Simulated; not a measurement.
# Gd2, r2SCAN: a self-consistent calculation at fixed positions

Program: an electronic-structure code (development build), plane waves with its own PAW datasets. The cell is a known structure type with other elements put in, at an estimated volume. It was generated, and needn't be a real material.

## Input

Lengths are in Å, energies in eV and positions fractional. Keys for the starting density, mixing and convergence are left out.

```yaml
crystal:
  lattice:
    - [3.722658, 0.0, 0.0]
    - [-1.861329, 3.223921, 0.0]
    - [0.0, 0.0, 5.887283]
  atoms:
    - { symbol: Gd, position: [0.33333, 0.66667, 0.25] }
    - { symbol: Gd, position: [0.66666, 0.33333, 0.75] }
kpoints:
  mp_grid: { grid: [6, 6, 3], shift: [0.0, 0.0, 0.0] }
magnetization:
  spin_polarized: false
scf:
  occupations: { method: fermi_dirac }
  lower_state_search: standard
hamiltonian:
  pseudopotentials: { kind: paw }
  xc: r2scan
basis:
  ecutwfc: 500
```

## Result

- Free energy: -18676.4922 eV per cell, -9338.2461 eV per atom (its zero depends on the PAW datasets)
- Energy extrapolated to zero smearing: -18676.3986 eV per cell
- Valence electrons: 36
- k-points at the start of the run: 56 (the crystal's symmetry wasn't imposed)
- Spin: not polarised

Electrons near each atom are the smooth valence density's integral over a sphere (radii in Å: Gd 1.40). The spheres may overlap, only waves up to 11 Å⁻¹ are summed, and the values aren't ionic charges.

| Atom | Electrons |
|---|---|
| Gd 1 | 15.83 |
| Gd 2 | 15.83 |

Long-wave Fourier components of the smooth valence density, as its integral over the cell times exp(-iG·r), in electrons:

| h k l | d, Å | Re | Im |
|---|---|---|---|
| 0 1 0 | 3.224 | -11.1 | 0.00 |
| 1 0 0 | 3.224 | -11.1 | 0.00 |
| 1 -1 0 | 3.224 | -11.1 | 0.00 |
| 0 0 2 | 2.944 | -20.6 | 0.00 |
| 0 1 1 | 2.828 | 17.3 | 0.00 |
| 0 1 -1 | 2.828 | -17.3 | 0.00 |
| 1 0 1 | 2.828 | -17.3 | 0.00 |
| 1 0 -1 | 2.828 | 17.3 | 0.00 |
| 1 -1 1 | 2.828 | 17.3 | 0.00 |
| 1 -1 -1 | 2.828 | -17.3 | 0.00 |
| 0 1 2 | 2.174 | 7.61 | 0.00 |
| 0 1 -2 | 2.174 | 7.61 | 0.00 |
| 1 0 2 | 2.174 | 7.61 | 0.00 |
| 1 0 -2 | 2.174 | 7.61 | 0.00 |

This state isn't known to be the ground state.
